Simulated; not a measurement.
# Hf4Mg4Pd4, PBE: a self-consistent calculation at fixed positions

Program: an electronic-structure code (development build), plane waves with its own PAW datasets. The cell is a known structure type with other elements put in, then strained and with its atoms displaced. It was generated, and needn't be a real material.

## Input

Lengths are in Å, energies in eV and positions fractional. Keys for the starting density, mixing and convergence are left out.

```yaml
crystal:
  lattice:
    - [6.480746, -0.022369, -0.053307]
    - [-0.01319, 3.859613, 0.00387]
    - [-0.06138, 0.007556, 7.559026]
  atoms:
    - { symbol: Hf, position: [0.0334, 0.239148, 0.176919] }
    - { symbol: Hf, position: [0.467787, 0.756337, 0.673121] }
    - { symbol: Hf, position: [0.528867, 0.247339, 0.319014] }
    - { symbol: Hf, position: [0.977287, 0.750741, 0.818527] }
    - { symbol: Mg, position: [0.761397, 0.248381, 0.632048] }
    - { symbol: Mg, position: [0.728992, 0.741005, 0.133399] }
    - { symbol: Mg, position: [0.26507, 0.262014, 0.864755] }
    - { symbol: Mg, position: [0.235993, 0.740437, 0.360491] }
    - { symbol: Pd, position: [0.144139, 0.245908, 0.565495] }
    - { symbol: Pd, position: [0.365833, 0.751727, 0.062206] }
    - { symbol: Pd, position: [0.644602, 0.248384, 0.948253] }
    - { symbol: Pd, position: [0.854971, 0.742975, 0.437581] }
kpoints:
  mp_grid: { grid: [3, 5, 3], shift: [0.5, 0.0, 0.0] }
magnetization:
  spin_polarized: false
scf:
  occupations: { method: fermi_dirac }
  lower_state_search: "off"
hamiltonian:
  pseudopotentials: { kind: paw }
  xc: pbe
basis:
  ecutwfc: 420
```

## Result

- Free energy: -98471.1047 eV per cell, -8205.9254 eV per atom (its zero depends on the PAW datasets)
- Energy extrapolated to zero smearing: -98470.9145 eV per cell
- Valence electrons: 216
- k-points at the start of the run: 23
- Spin: not polarised

Electrons near each atom are the smooth valence density's integral over a sphere (radii in Å: Hf 1.40, Mg 1.40, Pd 1.40). The spheres may overlap, only waves up to 11 Å⁻¹ are summed, and the values aren't ionic charges.

| Atom | Electrons |
|---|---|
| Hf 1 | 24.03 |
| Hf 2 | 24.04 |
| Hf 3 | 24.08 |
| Hf 4 | 24.04 |
| Mg 5 | 9.81 |
| Mg 6 | 9.96 |
| Mg 7 | 9.89 |
| Mg 8 | 9.85 |
| Pd 9 | 17.60 |
| Pd 10 | 17.63 |
| Pd 11 | 17.59 |
| Pd 12 | 17.59 |

Long-wave Fourier components of the smooth valence density, as its integral over the cell times exp(-iG·r), in electrons:

| h k l | d, Å | Re | Im |
|---|---|---|---|
| 0 0 1 | 7.558 | 0.08 | -1.18 |
| 1 0 0 | 6.480 | -1.33 | -1.33 |
| 1 0 -1 | 4.960 | -1.49 | -2.10 |
| 1 0 1 | 4.880 | 1.81 | 2.34 |
| 0 1 0 | 3.860 | 1.17 | 0.01 |
| 0 0 2 | 3.779 | -13.7 | -3.74 |
| 0 1 1 | 3.440 | -25.8 | -1.40 |
| 0 1 -1 | 3.435 | 26.1 | -1.29 |
| 1 -1 0 | 3.326 | -0.07 | 0.14 |
| 1 1 0 | 3.306 | 0.18 | -0.87 |
| 1 0 -2 | 3.288 | 5.69 | 1.09 |
| 1 0 2 | 3.242 | -9.83 | 4.85 |
| 2 0 0 | 3.240 | 28.4 | -2.12 |
| 1 -1 -1 | 3.056 | -8.18 | 2.07 |

This state isn't known to be the ground state.
